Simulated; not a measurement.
# FeO3Tm, r2SCAN: a self-consistent calculation at fixed positions

Program: an electronic-structure code (development build), plane waves with its own PAW datasets. The cell is a slab in vacuum. It was generated, and needn't be a real material.

## Input

Lengths are in Å, energies in eV and positions fractional. Keys for the starting density, mixing and convergence are left out.

```yaml
crystal:
  lattice:
    - [3.850456, 0.0, 0.0]
    - [-0.034932, -3.846572, 0.0]
    - [0.0, 0.0, 18.97264524]
  atoms:
    - { symbol: Fe, position: [0.490684, 0.464043, 0.55198656] }
    - { symbol: O, position: [0.479283, 0.481207, 0.44801344] }
    - { symbol: O, position: [0.464052, 0.996264, 0.54185208] }
    - { symbol: O, position: [0.956326, 0.505091, 0.55095144] }
    - { symbol: Tm, position: [0.989714, 0.970661, 0.4535907] }
kpoints:
  mp_grid: { grid: [5, 5, 1], shift: [0.5, 0.5, 0.0] }
magnetization:
  spin_polarized: false
scf:
  occupations: { method: fermi_dirac }
  lower_state_search: standard
hamiltonian:
  pseudopotentials: { kind: paw }
  xc: r2scan
efield:
  axis: 3
  dipole_correction: true
basis:
  ecutwfc: 500
```

## Result

- Free energy: -19113.2186 eV per cell, -3822.6437 eV per atom (its zero depends on the PAW datasets)
- Energy extrapolated to zero smearing: -19112.9912 eV per cell
- Valence electrons: 57
- k-points at the start of the run: 13
- Spin: not polarised

Electrons near each atom are the smooth valence density's integral over a sphere (radii in Å: Fe 1.40, O 0.95, Tm 1.40). The spheres may overlap, only waves up to 11 Å⁻¹ are summed, and the values aren't ionic charges.

| Atom | Electrons |
|---|---|
| Fe 1 | 16.40 |
| O 2 | 5.57 |
| O 3 | 5.66 |
| O 4 | 5.64 |
| Tm 5 | 20.65 |

Long-wave Fourier components of the smooth valence density, as its integral over the cell times exp(-iG·r), in electrons:

| h k l | d, Å | Re | Im |
|---|---|---|---|
| 0 0 1 | 18.973 | -53.8 | 0.14 |
| 0 0 2 | 9.486 | 44.9 | -0.23 |
| 0 0 3 | 6.324 | -31.9 | 0.21 |
| 0 0 4 | 4.743 | 16.8 | -0.05 |
| 1 0 0 | 3.850 | -0.10 | -0.02 |
| 0 1 0 | 3.847 | 0.04 | 0.11 |
| 0 0 5 | 3.795 | -2.00 | -0.26 |
| 1 0 1 | 3.773 | 0.18 | -6.99 |
| 1 0 -1 | 3.773 | -0.21 | 7.04 |
| 0 1 1 | 3.770 | 1.21 | -7.51 |
| 0 1 -1 | 3.770 | -1.83 | 7.24 |
| 1 0 2 | 3.568 | -0.06 | 13.2 |
| 1 0 -2 | 3.568 | 0.71 | -13.2 |
| 0 1 2 | 3.565 | -1.80 | 14.0 |

This state isn't known to be the ground state.
